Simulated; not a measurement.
# Sn2Ca6H4, r2SCAN: a self-consistent calculation at fixed positions

Program: an electronic-structure code (development build), plane waves with its own PAW datasets. The cell is strained, with displaced atoms. It was generated, and needn't be a real material.

## Input

Lengths are in Å, energies in eV and positions fractional. Keys for the starting density, mixing and convergence are left out.

```yaml
crystal:
  lattice:
    - [4.534077, 5.927576, -0.015361]
    - [4.563057, -5.950171, 0.013262]
    - [0.001236, 0.013139, -5.303904]
  atoms:
    - { symbol: Sn, position: [0.694286, 0.304758, 0.746937] }
    - { symbol: Sn, position: [0.313851, 0.686639, 0.255231] }
    - { symbol: Ca, position: [0.109808, 0.881863, 0.759167] }
    - { symbol: Ca, position: [0.89265, 0.111451, 0.246125] }
    - { symbol: Ca, position: [0.591979, 0.808352, 0.74917] }
    - { symbol: Ca, position: [0.413983, 0.185216, 0.253891] }
    - { symbol: Ca, position: [0.814072, 0.583274, 0.24659] }
    - { symbol: Ca, position: [0.178833, 0.408744, 0.734199] }
    - { symbol: H, position: [0.150955, 0.147469, 0.997277] }
    - { symbol: H, position: [0.853285, 0.851296, 0.509195] }
    - { symbol: H, position: [0.848027, 0.842139, 0.993319] }
    - { symbol: H, position: [0.150776, 0.147096, 0.503159] }
kpoints:
  mp_grid: { grid: [3, 3, 4], shift: [0.5, 0.5, 0.5] }
magnetization:
  spin_polarized: false
scf:
  occupations: { method: gaussian, width: 0.1849 }
  lower_state_search: "off"
hamiltonian:
  pseudopotentials: { kind: paw }
  xc: r2scan
basis:
  ecutwfc: 500
```

## Result

- Free energy: -23079.7948 eV per cell, -1923.3162 eV per atom (its zero depends on the PAW datasets)
- Energy extrapolated to zero smearing: -23079.7948 eV per cell
- Valence electrons: 92
- k-points at the start of the run: 18
- Spin: not polarised

Electrons near each atom are the smooth valence density's integral over a sphere (radii in Å: Sn 1.40, Ca 1.40, H 0.66). The spheres may overlap, only waves up to 11 Å⁻¹ are summed, and the values aren't ionic charges.

| Atom | Electrons |
|---|---|
| Sn 1 | 12.26 |
| Sn 2 | 12.25 |
| Ca 3 | 8.38 |
| Ca 4 | 8.37 |
| Ca 5 | 8.36 |
| Ca 6 | 8.34 |
| Ca 7 | 8.34 |
| Ca 8 | 8.35 |
| H 9 | 0.68 |
| H 10 | 0.67 |
| H 11 | 0.68 |
| H 12 | 0.68 |

Long-wave Fourier components of the smooth valence density, as its integral over the cell times exp(-iG·r), in electrons:

| h k l | d, Å | Re | Im |
|---|---|---|---|
| 0 1 0 | 7.239 | -2.12 | -0.17 |
| 1 0 0 | 7.205 | -1.07 | 0.56 |
| 1 -1 0 | 5.939 | -6.30 | 0.66 |
| 0 0 1 | 5.304 | -0.82 | 0.11 |
| 1 1 0 | 4.548 | 11.4 | -0.39 |
| 0 1 -1 | 4.284 | -3.66 | 0.29 |
| 1 0 1 | 4.278 | -4.95 | 1.75 |
| 0 1 1 | 4.273 | 5.59 | 1.00 |
| 1 0 -1 | 4.264 | 6.07 | -0.08 |
| 1 -1 1 | 3.966 | 0.68 | -1.47 |
| 1 -1 -1 | 3.946 | 0.07 | -0.62 |
| 1 -2 0 | 3.637 | 17.1 | -1.64 |
| 2 -1 0 | 3.624 | 16.7 | -0.44 |
| 0 2 0 | 3.620 | -16.8 | -0.80 |

This state isn't known to be the ground state.
